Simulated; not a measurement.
# As2Rb2H4O8, r2SCAN: a self-consistent calculation at fixed positions

Program: an electronic-structure code (development build), plane waves with its own PAW datasets. The cell is a known structure type with other elements put in, at an estimated volume. It was generated, and needn't be a real material.

## Input

Lengths are in Å, energies in eV and positions fractional. Keys for the starting density, mixing and convergence are left out.

```yaml
crystal:
  lattice:
    - [0.0, 5.518888, 3.911884]
    - [0.0, -5.518888, 3.911884]
    - [5.724175, 0.0, -3.911884]
  atoms:
    - { symbol: As, position: [0.0, 0.0, 0.0] }
    - { symbol: As, position: [0.75, 0.25, 0.5] }
    - { symbol: Rb, position: [0.4877, 0.4877, 0.0] }
    - { symbol: Rb, position: [0.2377, 0.7377, 0.5] }
    - { symbol: H, position: [0.0057, 0.6463, 0.9194] }
    - { symbol: H, position: [0.7269, 0.0863, 0.0806] }
    - { symbol: H, position: [0.8363, 0.9769, 0.5806] }
    - { symbol: H, position: [0.3963, 0.2557, 0.4194] }
    - { symbol: O, position: [0.2167, 0.2729, 0.2388] }
    - { symbol: O, position: [0.0341, 0.9779, 0.7612] }
    - { symbol: O, position: [0.7279, 0.2841, 0.2612] }
    - { symbol: O, position: [0.0229, 0.4667, 0.7388] }
    - { symbol: O, position: [0.0244, 0.7852, 0.0554] }
    - { symbol: O, position: [0.7298, 0.969, 0.9446] }
    - { symbol: O, position: [0.719, 0.9798, 0.4446] }
    - { symbol: O, position: [0.5352, 0.2744, 0.5554] }
kpoints:
  mp_grid: { grid: [3, 3, 3], shift: [0.0, 0.0, 0.0] }
magnetization:
  spin_polarized: false
scf:
  occupations: { method: fermi_dirac }
  lower_state_search: "off"
hamiltonian:
  pseudopotentials: { kind: paw }
  xc: r2scan
basis:
  ecutwfc: 500
```

## Result

- Free energy: -20899.6113 eV per cell, -1306.2257 eV per atom (its zero depends on the PAW datasets)
- Energy extrapolated to zero smearing: -20899.6113 eV per cell
- Valence electrons: 100
- k-points at the start of the run: 8
- Spin: not polarised

Electrons near each atom are the smooth valence density's integral over a sphere (radii in Å: As 1.40, Rb 1.40, H 0.66, O 0.95). The spheres may overlap, only waves up to 11 Å⁻¹ are summed, and the values aren't ionic charges.

| Atom | Electrons |
|---|---|
| As 1 | 16.84 |
| As 2 | 16.84 |
| Rb 3 | 7.45 |
| Rb 4 | 7.45 |
| H 5 | 0.94 |
| H 6 | 0.94 |
| H 7 | 0.94 |
| H 8 | 0.94 |
| O 9 | 5.77 |
| O 10 | 5.77 |
| O 11 | 5.77 |
| O 12 | 5.77 |
| O 13 | 5.98 |
| O 14 | 5.98 |
| O 15 | 5.98 |
| O 16 | 5.98 |

Long-wave Fourier components of the smooth valence density, as its integral over the cell times exp(-iG·r), in electrons:

| h k l | d, Å | Re | Im |
|---|---|---|---|
| 0 1 0 | 5.575 | 15.7 | -16.8 |
| 0 1 -1 | 5.575 | 16.8 | 15.7 |
| 1 0 0 | 5.575 | 16.8 | 15.7 |
| 1 0 -1 | 5.575 | 15.7 | -16.8 |
| 1 -1 1 | 3.973 | 35.1 | 0.00 |
| 1 -1 -1 | 3.973 | 35.1 | 0.00 |
| 0 1 1 | 3.275 | 1.31 | 16.0 |
| 0 1 -2 | 3.275 | 16.0 | -1.31 |
| 1 0 1 | 3.275 | 16.0 | -1.31 |
| 1 0 -2 | 3.275 | 1.31 | 16.0 |
| 1 1 0 | 3.230 | 29.5 | 19.6 |
| 1 1 -2 | 3.230 | 29.5 | 19.6 |
| 1 -2 0 | 3.197 | 16.2 | -0.12 |
| 1 -2 1 | 3.197 | 0.12 | 16.2 |

This state isn't known to be the ground state.
